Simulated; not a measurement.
# Ge2Ni2U, PBE: a self-consistent calculation at fixed positions

Program: an electronic-structure code (development build), plane waves with its own PAW datasets. The cell is a known structure type with other elements put in, at an estimated volume. It was generated, and needn't be a real material.

## Input

Lengths are in Å, energies in eV and positions fractional. Keys for the starting density, mixing and convergence are left out.

```yaml
crystal:
  lattice:
    - [0.0, 3.899096, 0.0]
    - [3.899096, 0.0, 0.0]
    - [1.949548, 1.949548, -5.258746]
  atoms:
    - { symbol: Ge, position: [0.384, 0.384, 0.232] }
    - { symbol: Ge, position: [0.616, 0.616, 0.768] }
    - { symbol: Ni, position: [0.75, 0.25, 0.5] }
    - { symbol: Ni, position: [0.25, 0.75, 0.5] }
    - { symbol: U, position: [0.0, 0.0, 0.0] }
kpoints:
  mp_grid: { grid: [5, 5, 4], shift: [0.5, 0.5, 0.0] }
magnetization:
  spin_polarized: false
scf:
  occupations: { method: fermi_dirac }
  lower_state_search: "off"
hamiltonian:
  pseudopotentials: { kind: paw }
  xc: pbe
basis:
  ecutwfc: 420
```

## Result

- Free energy: -34361.6288 eV per cell, -6872.3258 eV per atom (its zero depends on the PAW datasets)
- Energy extrapolated to zero smearing: -34361.4545 eV per cell
- Valence electrons: 78
- k-points at the start of the run: 33
- Spin: not polarised

Electrons near each atom are the smooth valence density's integral over a sphere (radii in Å: Ge 1.40, Ni 1.38, U 1.40). The spheres may overlap, only waves up to 11 Å⁻¹ are summed, and the values aren't ionic charges.

| Atom | Electrons |
|---|---|
| Ge 1 | 13.39 |
| Ge 2 | 13.39 |
| Ni 3 | 17.81 |
| Ni 4 | 17.81 |
| U 5 | 10.83 |

Long-wave Fourier components of the smooth valence density, as the integral over the cell of the density times exp(-iG·r), in electrons:

| h k l | d, Å | Re | Im |
|---|---|---|---|
| 0 0 1 | 5.259 | -19.8 | 0.00 |
| 0 1 0 | 3.656 | -8.80 | 0.00 |
| 0 1 1 | 3.656 | -8.80 | 0.00 |
| 1 0 0 | 3.656 | -8.80 | 0.00 |
| 1 0 1 | 3.656 | -8.80 | 0.00 |
| 1 1 1 | 2.757 | -3.16 | 0.00 |
| 1 -1 0 | 2.757 | -3.16 | 0.00 |
| 0 0 2 | 2.629 | 12.1 | 0.00 |
| 0 1 2 | 2.607 | 14.4 | 0.00 |
| 0 1 -1 | 2.607 | 14.4 | 0.00 |
| 1 0 2 | 2.607 | 14.4 | 0.00 |
| 1 0 -1 | 2.607 | 14.4 | 0.00 |
| 1 1 0 | 2.442 | 29.7 | 0.00 |
| 1 1 2 | 2.442 | 29.7 | 0.00 |

This state isn't known to be the ground state. Spin polarisation was switched off, and a magnetic state may lie much lower.
